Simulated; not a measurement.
# WCl6, PBE: a self-consistent calculation at fixed positions

Program: an electronic-structure code (development build), plane waves with its own PAW datasets. The cell matches entry 1537510 of the Crystallography Open Database, at 0.974 times its volume per atom.

## Input

Lengths are in Å, energies in eV and positions fractional. Keys for the starting density, mixing and convergence are left out.

```yaml
crystal:
  lattice:
    - [3.017626, 5.226679, 0.0]
    - [-3.017626, 5.226679, 0.0]
    - [-3.017626, 1.742223, 5.511826]
  atoms:
    - { symbol: W, position: [0.0, 0.0, 0.0] }
    - { symbol: Cl, position: [0.375, 0.84, 0.24] }
    - { symbol: Cl, position: [0.785, 0.135, 0.24] }
    - { symbol: Cl, position: [0.08, 0.545, 0.24] }
    - { symbol: Cl, position: [0.625, 0.16, 0.76] }
    - { symbol: Cl, position: [0.215, 0.865, 0.76] }
    - { symbol: Cl, position: [0.92, 0.455, 0.76] }
kpoints:
  mp_grid: { grid: [4, 4, 3], shift: [0.0, 0.5, 0.0] }
magnetization:
  spin_polarized: false
scf:
  occupations: { method: fermi_dirac }
  lower_state_search: "off"
hamiltonian:
  pseudopotentials: { kind: paw }
  xc: pbe
basis:
  ecutwfc: 420
```

## Result

- Free energy: -16867.1739 eV per cell, -2409.5963 eV per atom (its zero depends on the PAW datasets)
- Energy extrapolated to zero smearing: -16867.1738 eV per cell
- Valence electrons: 56
- k-points at the start of the run: 24
- Spin: not polarised

Electrons near each atom are the smooth valence density's integral over a sphere (radii in Å: W 1.40, Cl 1.28). The spheres may overlap, only waves up to 11 Å⁻¹ are summed, and the values aren't ionic charges.

| Atom | Electrons |
|---|---|
| W 1 | 12.99 |
| Cl 2 | 6.30 |
| Cl 3 | 6.30 |
| Cl 4 | 6.30 |
| Cl 5 | 6.30 |
| Cl 6 | 6.30 |
| Cl 7 | 6.30 |

Long-wave Fourier components of the smooth valence density, as its integral over the cell times exp(-iG·r), in electrons:

| h k l | d, Å | Re | Im |
|---|---|---|---|
| 0 0 1 | 5.512 | 13.3 | 0.00 |
| 1 1 0 | 4.984 | 14.8 | 0.00 |
| 1 0 0 | 4.984 | 14.8 | 0.00 |
| 0 1 1 | 4.984 | 14.8 | 0.00 |
| 1 0 -1 | 4.418 | 12.3 | 0.00 |
| 1 1 1 | 4.418 | 12.3 | 0.00 |
| 0 1 0 | 4.418 | 12.3 | 0.00 |
| 1 1 -1 | 3.242 | 6.23 | 0.00 |
| 0 1 2 | 3.242 | 6.23 | 0.00 |
| 1 0 1 | 3.242 | 6.23 | 0.00 |
| 1 2 1 | 3.018 | -2.58 | 0.00 |
| 1 -1 -1 | 3.018 | -2.58 | 0.00 |
| 2 1 0 | 3.018 | -2.58 | 0.00 |
| 0 1 -1 | 2.795 | 4.24 | 0.00 |

This state isn't known to be the ground state.
